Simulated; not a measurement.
# Na2F2, r2SCAN: a self-consistent calculation at fixed positions

Program: an electronic-structure code (development build), plane waves with its own PAW datasets. The cell is a known structure type with other elements put in, at an estimated volume, with no exact symmetry. It was generated, and needn't be a real material.

## Input

Lengths are in Å, energies in eV and positions fractional. Keys for the starting density, mixing and convergence are left out.

```yaml
crystal:
  lattice:
    - [-2.24076827, 4.47094299, 2.21551682]
    - [2.26418599, -0.00301156, 2.24495766]
    - [2.25289885, 2.23739949, 0.00827558]
  atoms:
    - { symbol: Na, position: [0.003795, 0.948241, 0.011112] }
    - { symbol: Na, position: [0.494209, 0.469956, 0.032881] }
    - { symbol: F, position: [0.244263, 0.736751, 0.506019] }
    - { symbol: F, position: [0.764983, 0.223981, 0.482115] }
kpoints:
  mp_grid: { grid: [4, 7, 7], shift: [0.0, 0.5, 0.5] }
magnetization:
  spin_polarized: false
scf:
  occupations: { method: gaussian, width: 0.1192 }
  lower_state_search: "off"
hamiltonian:
  pseudopotentials: { kind: paw }
  xc: r2scan
basis:
  ecutwfc: 500
```

## Result

- Free energy: -4602.6300 eV per cell, -1150.6575 eV per atom (its zero depends on the PAW datasets)
- Energy extrapolated to zero smearing: -4602.6300 eV per cell
- Valence electrons: 32
- k-points at the start of the run: 99
- Spin: not polarised

Electrons near each atom are the smooth valence density's integral over a sphere (radii in Å: Na 1.40, F 0.96). The spheres may overlap, only waves up to 11 Å⁻¹ are summed, and the values aren't ionic charges.

| Atom | Electrons |
|---|---|
| Na 1 | 8.67 |
| Na 2 | 8.54 |
| F 3 | 6.78 |
| F 4 | 6.77 |

Long-wave Fourier components of the smooth valence density, as its integral over the cell times exp(-iG·r), in electrons:

| h k l | d, Å | Re | Im |
|---|---|---|---|
| 1 0 0 | 5.152 | 0.88 | -0.49 |
| 0 1 1 | 2.720 | -1.41 | 1.54 |
| 0 1 0 | 2.706 | 0.20 | 0.90 |
| 1 0 1 | 2.699 | 0.17 | 0.49 |
| 1 -1 0 | 2.599 | 2.05 | -1.56 |
| 1 1 1 | 2.594 | 2.26 | 0.22 |
| 0 0 1 | 2.582 | 2.22 | -2.10 |
| 2 0 0 | 2.576 | 2.42 | 0.74 |
| 1 -1 -1 | 2.253 | 20.2 | -2.98 |
| 2 0 1 | 2.237 | 20.5 | -1.63 |
| 1 1 0 | 2.233 | 20.1 | 3.85 |
| 2 -1 0 | 2.063 | -1.72 | -1.11 |
| 2 1 1 | 2.053 | -0.23 | 0.82 |
| 1 0 -1 | 2.049 | -0.99 | -0.98 |

This state isn't known to be the ground state.
